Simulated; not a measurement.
# Ba3P3Na3, r2SCAN: a self-consistent calculation at fixed positions

Program: an electronic-structure code (development build), plane waves with its own PAW datasets. The cell is a known structure type with other elements put in, at an estimated volume, with no exact symmetry. It was generated, and needn't be a real material. It carries a charge of +2 e.

## Input

Lengths are in Å, energies in eV and positions fractional. Keys for the starting density, mixing and convergence are left out.

```yaml
crystal:
  lattice:
    - [4.10195089, 7.06188736, 0.00442585]
    - [-4.06649685, 7.04141744, 0.03223195]
    - [-0.01637493, 0.01246397, 4.77334921]
  atoms:
    - { symbol: Ba, position: [0.57247, 0.437636, 0.501539] }
    - { symbol: Ba, position: [0.421747, 0.007304, 0.510349] }
    - { symbol: Ba, position: [0.98945, 0.586432, 0.501405] }
    - { symbol: P, position: [0.34267, 0.337382, 0.98087] }
    - { symbol: P, position: [0.676762, 0.660274, 0.995518] }
    - { symbol: Na, position: [0.240466, 0.768634, 0.992445] }
    - { symbol: Na, position: [0.768727, 0.007865, 0.979369] }
    - { symbol: Na, position: [0.999552, 0.240262, 0.961159] }
    - { symbol: P, position: [0.996951, 0.009658, 0.496328] }
kpoints:
  mp_grid: { grid: [3, 3, 4], shift: [0.0, 0.5, 0.5] }
magnetization:
  spin_polarized: false
scf:
  occupations: { method: fermi_dirac }
  lower_state_search: "off"
hamiltonian:
  pseudopotentials: { kind: paw }
  xc: r2scan
total_charge: 2
basis:
  ecutwfc: 500
```

## Result

- Free energy: -24655.9822 eV per cell, -2739.5536 eV per atom (its zero depends on the PAW datasets)
- Energy extrapolated to zero smearing: -24655.7996 eV per cell
- Valence electrons: 70
- k-points at the start of the run: 18
- Spin: not polarised

Electrons near each atom are the smooth valence density's integral over a sphere (radii in Å: Ba 1.40, P 1.39, Na 1.40). The spheres may overlap, only waves up to 11 Å⁻¹ are summed, and the values aren't ionic charges.

| Atom | Electrons |
|---|---|
| Ba 1 | 7.29 |
| Ba 2 | 7.27 |
| Ba 3 | 7.28 |
| P 4 | 4.15 |
| P 5 | 4.19 |
| Na 6 | 8.21 |
| Na 7 | 8.22 |
| Na 8 | 8.23 |
| P 9 | 4.13 |

Long-wave Fourier components of the smooth valence density, as the integral over the cell of the density times exp(-iG·r), in electrons:

| h k l | d, Å | Re | Im |
|---|---|---|---|
| 1 0 0 | 7.084 | 3.65 | 0.62 |
| 0 1 0 | 7.053 | 3.36 | -0.06 |
| 1 1 0 | 7.051 | 4.22 | -0.81 |
| 0 0 1 | 4.773 | 7.97 | 4.19 |
| 1 -1 0 | 4.084 | -2.52 | 3.57 |
| 2 1 0 | 4.083 | -3.69 | -4.47 |
| 1 2 0 | 4.066 | -2.38 | 4.73 |
| 0 1 1 | 3.969 | 8.22 | 0.59 |
| 1 0 -1 | 3.965 | 6.76 | -1.41 |
| 1 1 1 | 3.962 | 7.99 | 0.14 |
| 1 0 1 | 3.952 | 6.28 | 1.22 |
| 1 1 -1 | 3.943 | 6.56 | 0.00 |
| 0 1 -1 | 3.937 | 4.81 | -1.50 |
| 2 0 0 | 3.542 | 2.78 | 2.00 |

This state isn't known to be the ground state.
